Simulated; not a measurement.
# Mn2VGa, ωPBEh: a self-consistent calculation at fixed positions

Program: an electronic-structure code (development build), plane waves with its own PAW datasets. The cell matches entry 1523348 of the Crystallography Open Database, at 0.971 times its volume per atom.

## Input

Lengths are in Å, energies in eV and positions fractional. Keys for the starting density, mixing and convergence are left out.

```yaml
crystal:
  lattice:
    - [0.0, 3.017769, 3.017769]
    - [3.017769, 0.0, 3.017769]
    - [3.017769, 3.017769, 0.0]
  atoms:
    - { symbol: Mn, position: [0.25, 0.25, 0.25] }
    - { symbol: Mn, position: [0.75, 0.75, 0.75] }
    - { symbol: V, position: [0.5, 0.5, 0.5] }
    - { symbol: Ga, position: [0.0, 0.0, 0.0] }
kpoints:
  mp_grid: { grid: [3, 3, 3], shift: [0, 0, 0] }
magnetization:
  spin_polarized: false
scf:
  occupations: { method: methfessel_paxton, width: 0.1392 }
hamiltonian:
  pseudopotentials: { kind: paw }
  xc: wpbeh
basis:
  ecutwfc: 420
```

## Result

The hybrid ran on the mesh above. Its free energy and density were then corrected to a 5×5×5 mesh, by adding the change that a PBE run showed between the two meshes.

- Free energy: -14489.3427 eV per cell, -3622.3357 eV per atom (its zero depends on the PAW datasets)
- Valence electrons: 56
- k-points at the start of the run: 4
- Spin: not polarised

Electrons near each atom are the smooth valence density's integral over a sphere (radii in Å: Mn 1.40, V 1.40, Ga 1.40). The spheres may overlap, only waves up to 11 Å⁻¹ are summed, and the values aren't ionic charges.

| Atom | Electrons |
|---|---|
| Mn 1 | 14.68 |
| Mn 2 | 14.68 |
| V 3 | 12.19 |
| Ga 4 | 12.33 |

Long-wave Fourier components of the smooth valence density, as the integral over the cell of the density times exp(-iG·r), in electrons:

| h k l | d, Å | Re | Im |
|---|---|---|---|
| 0 0 1 | 3.485 | 0.66 | 0.00 |
| 0 1 0 | 3.485 | 0.66 | 0.00 |
| 1 0 0 | 3.485 | 0.66 | 0.00 |
| 1 1 1 | 3.485 | 0.66 | 0.00 |
| 0 1 1 | 3.018 | -3.48 | 0.00 |
| 1 0 1 | 3.018 | -3.48 | 0.00 |
| 1 1 0 | 3.018 | -3.48 | 0.00 |
| 0 1 -1 | 2.134 | 29.1 | 0.00 |
| 1 0 -1 | 2.134 | 29.1 | 0.00 |
| 1 1 2 | 2.134 | 29.1 | 0.00 |
| 1 2 1 | 2.134 | 29.1 | 0.00 |
| 1 -1 0 | 2.134 | 29.1 | 0.00 |
| 2 1 1 | 2.134 | 29.1 | 0.00 |
| 0 1 2 | 1.820 | 1.50 | 0.00 |

This state isn't known to be the ground state. Spin polarisation was switched off, and a magnetic state may lie much lower.
